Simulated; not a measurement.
# Cu2H2, a composed functional +U: a self-consistent calculation at fixed positions

Program: an electronic-structure code (development build), plane waves with its own PAW datasets. The cell is strained, with displaced atoms. It was generated, and needn't be a real material.

## Input

Lengths are in Å, energies in eV and positions fractional. Keys for the starting density, mixing and convergence are left out.

```yaml
crystal:
  lattice:
    - [1.380702, 2.49013, -0.035425]
    - [-1.374426, 2.486506, -0.03901]
    - [0.005718, -0.068541, 4.49079]
  atoms:
    - { symbol: Cu, position: [0.265656, 0.359145, 0.000877] }
    - { symbol: Cu, position: [0.656753, 0.637347, 0.515418] }
    - { symbol: H, position: [0.33216, 0.323832, 0.404168] }
    - { symbol: H, position: [0.692816, 0.641791, 0.881894] }
kpoints:
  mp_grid: { grid: [7, 7, 4], shift: [0.0, 0.5, 0.0] }
magnetization:
  spin_polarized: false
scf:
  occupations: { method: fermi_dirac, width: 0.0192 }
  lower_state_search: "off"
hamiltonian:
  pseudopotentials: { kind: paw }
  xc: { exchange: { pbe: 0.36, rpbe: 0.64 }, correlation: lyp }
  hubbard:
    projectors: all-electron-ortho-atomic
    sites: [{ species: Cu, l: d, u_eff: 3.37 }]
basis:
  ecutwfc: 420
```

## Result

- Free energy: -13287.7279 eV per cell, -3321.9320 eV per atom (its zero depends on the PAW datasets)
- Energy extrapolated to zero smearing: -13287.7279 eV per cell
- Valence electrons: 40
- k-points at the start of the run: 99
- Spin: not polarised

Electrons near each atom are the smooth valence density's integral over a sphere (radii in Å: Cu 1.40, H 0.66). The spheres may overlap, only waves up to 11 Å⁻¹ are summed, and the values aren't ionic charges.

| Atom | Electrons |
|---|---|
| Cu 1 | 18.84 |
| Cu 2 | 18.89 |
| H 3 | 0.76 |
| H 4 | 0.81 |

Eigenvalues of the Hubbard occupation matrices (for one spin):

- Cu 1 3d: 0.97 0.98 0.98 0.99 0.99
- Cu 2 3d: 0.98 0.98 0.98 0.99 0.99

Long-wave Fourier components of the smooth valence density, as the integral over the cell of the density times exp(-iG·r), in electrons:

| h k l | d, Å | Re | Im |
|---|---|---|---|
| 0 0 1 | 4.489 | 0.00 | 1.62 |
| 1 1 0 | 2.487 | -13.6 | -3.41 |
| 1 0 0 | 2.413 | -8.91 | -2.06 |
| 0 1 0 | 2.408 | -17.3 | -0.24 |
| 0 0 2 | 2.245 | 24.8 | -1.49 |
| 1 1 -1 | 2.204 | -7.07 | 20.0 |
| 1 1 1 | 2.148 | -3.53 | 19.1 |
| 0 1 -1 | 2.137 | 1.56 | -16.9 |
| 1 0 -1 | 2.136 | 7.13 | -20.6 |
| 1 0 1 | 2.115 | 3.90 | -21.6 |
| 0 1 1 | 2.107 | -1.33 | -18.3 |
| 1 1 -2 | 1.692 | -7.99 | -2.50 |
| 0 1 -2 | 1.656 | -13.7 | -1.28 |
| 1 0 -2 | 1.654 | -7.63 | -2.56 |

This state isn't known to be the ground state.
